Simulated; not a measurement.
# Er6Ni2, r2SCAN: a self-consistent calculation at fixed positions

Program: an electronic-structure code (development build), plane waves with its own PAW datasets. The cell is a known structure type with other elements put in, at an estimated volume. It was generated, and needn't be a real material.

## Input

Lengths are in Å, energies in eV and positions fractional. Keys for the starting density, mixing and convergence are left out.

```yaml
crystal:
  lattice:
    - [4.37971329, 4.37971329, 0.0]
    - [0.0, 4.37971329, 4.37971329]
    - [4.37971329, 0.0, 4.37971329]
  atoms:
    - { symbol: Er, position: [0.0, 0.5, 0.0], spin: 3.0 }
    - { symbol: Er, position: [0.5, 0.0, 0.5], spin: -3.0 }
    - { symbol: Er, position: [0.0, 0.0, 0.5], spin: 3.0 }
    - { symbol: Er, position: [0.5, 0.5, 0.0], spin: -3.0 }
    - { symbol: Er, position: [0.0, 0.5, 0.5], spin: 3.0 }
    - { symbol: Er, position: [0.5, 0.0, 0.0], spin: -3.0 }
    - { symbol: Ni, position: [0.0, 0.0, 0.0], spin: 2.0 }
    - { symbol: Ni, position: [0.5, 0.5, 0.5], spin: -2.0 }
kpoints:
  mp_grid: { grid: [4, 4, 4], shift: [0.0, 0.0, 0.0] }
magnetization:
  spin_polarized: true
scf:
  occupations: { method: fermi_dirac, width: 0.048 }
hamiltonian:
  pseudopotentials: { kind: paw }
  xc: r2scan
basis:
  ecutwfc: 500
```

## Result

- Free energy: -84286.7389 eV per cell, -10535.8424 eV per atom (its zero depends on the PAW datasets)
- Energy extrapolated to zero smearing: -84286.7096 eV per cell
- Valence electrons: 168
- k-points at the start of the run: 36 (the crystal's symmetry wasn't imposed)
- Spin: collinear
- Total spin moment of the cell: about 0.0 μB

Electrons near each atom are the smooth valence density's integral over a sphere (radii in Å: Er 1.40, Ni 1.38). The spheres may overlap, only waves up to 11 Å⁻¹ are summed, and the values aren't ionic charges. The spin moments are the program's own, from other spheres that don't overlap.

| Atom | Electrons | Spin moment, μB |
|---|---|---|
| Er 1 | 20.07 | 2.98 |
| Er 2 | 20.07 | -2.98 |
| Er 3 | 20.07 | 2.98 |
| Er 4 | 20.07 | -2.98 |
| Er 5 | 20.07 | 2.98 |
| Er 6 | 20.07 | -2.98 |
| Ni 7 | 17.48 | 0.02 |
| Ni 8 | 17.48 | -0.02 |

Long-wave Fourier components of the smooth valence density, as its integral over the cell times exp(-iG·r), in electrons:

| h k l | d, Å | Re | Im |
|---|---|---|---|
| 0 1 1 | 4.380 | -3.65 | 0.00 |
| 1 0 1 | 4.380 | -3.65 | 0.00 |
| 1 1 0 | 4.380 | -3.65 | 0.00 |
| 0 1 -1 | 3.097 | -1.52 | 0.00 |
| 1 0 -1 | 3.097 | -1.48 | 0.00 |
| 1 1 2 | 3.097 | -1.51 | 0.00 |
| 1 2 1 | 3.097 | -1.51 | 0.00 |
| 1 -1 0 | 3.097 | -1.48 | 0.00 |
| 2 1 1 | 3.097 | -1.48 | 0.00 |
| 0 0 2 | 2.529 | 101 | 0.00 |
| 0 2 0 | 2.529 | 101 | 0.00 |
| 2 0 0 | 2.529 | 101 | 0.00 |
| 2 2 2 | 2.529 | 101 | 0.00 |
| 0 2 2 | 2.190 | 89.3 | 0.00 |

This state isn't known to be the ground state. An open f shell has many self-consistent states, and a run often ends in a higher one.
